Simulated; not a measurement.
# S3La3Tb2P2, PBE +U: a self-consistent calculation at fixed positions

Program: an electronic-structure code (development build), plane waves with its own PAW datasets. The cell is a stack of two films. It was generated, and needn't be a real material.

## Input

Lengths are in Å, energies in eV and positions fractional. Keys for the starting density, mixing and convergence are left out.

```yaml
crystal:
  lattice:
    - [4.180905, -0.003297, 0.003715]
    - [2.093308, -3.631976, 0.005346]
    - [0.015693, -0.017014, 17.681437]
  atoms:
    - { symbol: S, position: [0.417671, 0.357468, 0.150043] }
    - { symbol: S, position: [0.763419, 0.686991, 0.353418] }
    - { symbol: S, position: [0.091725, 0.018298, 0.555342] }
    - { symbol: La, position: [0.747775, 0.703883, 0.050356] }
    - { symbol: La, position: [0.089209, 0.0211, 0.251591] }
    - { symbol: La, position: [0.429437, 0.337941, 0.45076] }
    - { symbol: Tb, position: [0.134647, 0.651173, 0.657002] }
    - { symbol: Tb, position: [0.481117, 0.986986, 0.841415] }
    - { symbol: P, position: [0.808283, 0.313936, 0.748943] }
    - { symbol: P, position: [0.145702, 0.646436, 0.933386] }
kpoints:
  mp_grid: { grid: [5, 5, 1], shift: [0.0, 0.0, 0.5] }
magnetization:
  spin_polarized: false
scf:
  occupations: { method: fermi_dirac, width: 0.0331 }
hamiltonian:
  pseudopotentials: { kind: paw }
  xc: pbe
  hubbard:
    projectors: all-electron-ortho-atomic
    sites: [{ species: Tb, l: f, u_eff: 2.27 }]
basis:
  ecutwfc: 420
```

## Result

- Free energy: -42859.5476 eV per cell, -4285.9548 eV per atom (its zero depends on the PAW datasets)
- Energy extrapolated to zero smearing: -42859.5227 eV per cell
- Valence electrons: 99
- k-points at the start of the run: 13
- Spin: not polarised

Electrons near each atom are the smooth valence density's integral over a sphere (radii in Å: S 1.32, La 1.40, Tb 1.40, P 1.39). The spheres may overlap, only waves up to 11 Å⁻¹ are summed, and the values aren't ionic charges.

| Atom | Electrons |
|---|---|
| S 1 | 5.38 |
| S 2 | 5.38 |
| S 3 | 5.50 |
| La 4 | 8.26 |
| La 5 | 8.19 |
| La 6 | 8.19 |
| Tb 7 | 16.96 |
| Tb 8 | 16.75 |
| P 9 | 4.54 |
| P 10 | 4.56 |

Eigenvalues of the Hubbard occupation matrices (for one spin):

- Tb 7 4f: 0.01 0.02 0.23 0.99 0.99 1.00 1.00
- Tb 8 4f: 0.04 0.06 0.13 0.99 1.00 1.00 1.00

Long-wave Fourier components of the smooth valence density, as its integral over the cell times exp(-iG·r), in electrons:

| h k l | d, Å | Re | Im |
|---|---|---|---|
| 0 0 1 | 17.681 | -1.46 | 13.5 |
| 0 0 2 | 8.841 | -8.68 | -0.15 |
| 0 0 3 | 5.894 | -1.21 | 1.15 |
| 0 0 4 | 4.420 | -12.4 | -1.09 |
| 0 1 0 | 3.630 | 3.72 | 11.5 |
| 1 1 0 | 3.626 | -7.80 | 11.4 |
| 1 0 0 | 3.621 | -1.89 | -11.0 |
| 0 1 1 | 3.558 | -0.99 | 5.50 |
| 0 1 -1 | 3.555 | 15.4 | -0.65 |
| 1 1 1 | 3.554 | -20.7 | -13.4 |
| 1 1 -1 | 3.550 | -6.26 | -2.08 |
| 1 0 1 | 3.547 | -2.63 | 6.66 |
| 1 0 -1 | 3.547 | -18.7 | 10.3 |
| 0 0 5 | 3.536 | -0.21 | -25.5 |

This state isn't known to be the ground state.
